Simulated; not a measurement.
# Ga4Ag8, a composed functional: a self-consistent calculation at fixed positions

Program: an electronic-structure code (development build), plane waves with its own PAW datasets. The cell is a known structure type with other elements put in, at an estimated volume. It was generated, and needn't be a real material.

## Input

Lengths are in Å, energies in eV and positions fractional. Keys for the starting density, mixing and convergence are left out.

```yaml
crystal:
  lattice:
    - [3.248053, 0.0, 0.0]
    - [1.624026, -9.149681, 0.0]
    - [0.0, 0.0, -7.106321]
  atoms:
    - { symbol: Ga, position: [0.291, 0.418, 0.229] }
    - { symbol: Ga, position: [0.709, 0.582, 0.729] }
    - { symbol: Ag, position: [0.321, 0.358, 0.594] }
    - { symbol: Ag, position: [0.679, 0.642, 0.094] }
    - { symbol: Ag, position: [0.465, 0.07, 0.0] }
    - { symbol: Ag, position: [0.535, 0.93, 0.5] }
    - { symbol: Ga, position: [0.061, 0.878, 0.193] }
    - { symbol: Ga, position: [0.939, 0.122, 0.693] }
    - { symbol: Ag, position: [0.171, 0.658, 0.452] }
    - { symbol: Ag, position: [0.829, 0.342, 0.952] }
    - { symbol: Ag, position: [0.088, 0.824, 0.82] }
    - { symbol: Ag, position: [0.912, 0.176, 0.32] }
kpoints:
  mp_grid: { grid: [6, 2, 3], shift: [0.5, 0.5, 0.5] }
magnetization:
  spin_polarized: false
scf:
  occupations: { method: fermi_dirac }
  lower_state_search: "off"
hamiltonian:
  pseudopotentials: { kind: paw }
  xc: { exchange: r2scan, correlation: pbe }
basis:
  ecutwfc: 500
```

## Result

- Free energy: -75987.2042 eV per cell, -6332.2670 eV per atom (its zero depends on the PAW datasets)
- Energy extrapolated to zero smearing: -75987.1547 eV per cell
- Valence electrons: 204
- k-points at the start of the run: 12
- Spin: not polarised

Electrons near each atom are the smooth valence density's integral over a sphere (radii in Å: Ga 1.40, Ag 1.40). The spheres may overlap, only waves up to 11 Å⁻¹ are summed, and the values aren't ionic charges.

| Atom | Electrons |
|---|---|
| Ga 1 | 12.02 |
| Ga 2 | 12.02 |
| Ag 3 | 18.11 |
| Ag 4 | 18.11 |
| Ag 5 | 18.10 |
| Ag 6 | 18.10 |
| Ga 7 | 12.01 |
| Ga 8 | 12.01 |
| Ag 9 | 18.18 |
| Ag 10 | 18.18 |
| Ag 11 | 18.07 |
| Ag 12 | 18.07 |

Long-wave Fourier components of the smooth valence density, as the integral over the cell of the density times exp(-iG·r), in electrons:

| h k l | d, Å | Re | Im |
|---|---|---|---|
| 0 1 0 | 9.150 | 2.75 | 0.00 |
| 0 1 1 | 5.612 | -0.55 | -2.54 |
| 0 1 -1 | 5.612 | 0.55 | -2.54 |
| 0 2 0 | 4.575 | -6.13 | 0.00 |
| 0 2 1 | 3.847 | -8.75 | -1.31 |
| 0 2 -1 | 3.847 | 8.75 | -1.31 |
| 0 0 2 | 3.553 | 10.2 | -6.42 |
| 0 1 2 | 3.312 | 3.77 | 11.9 |
| 0 1 -2 | 3.312 | 3.77 | -11.9 |
| 1 0 0 | 3.198 | 10.5 | 0.00 |
| 1 1 0 | 3.198 | 10.5 | 0.00 |
| 0 3 0 | 3.050 | 16.6 | 0.00 |
| 1 0 1 | 2.916 | -5.63 | 23.7 |
| 1 0 -1 | 2.916 | 5.63 | 23.7 |

This state isn't known to be the ground state.
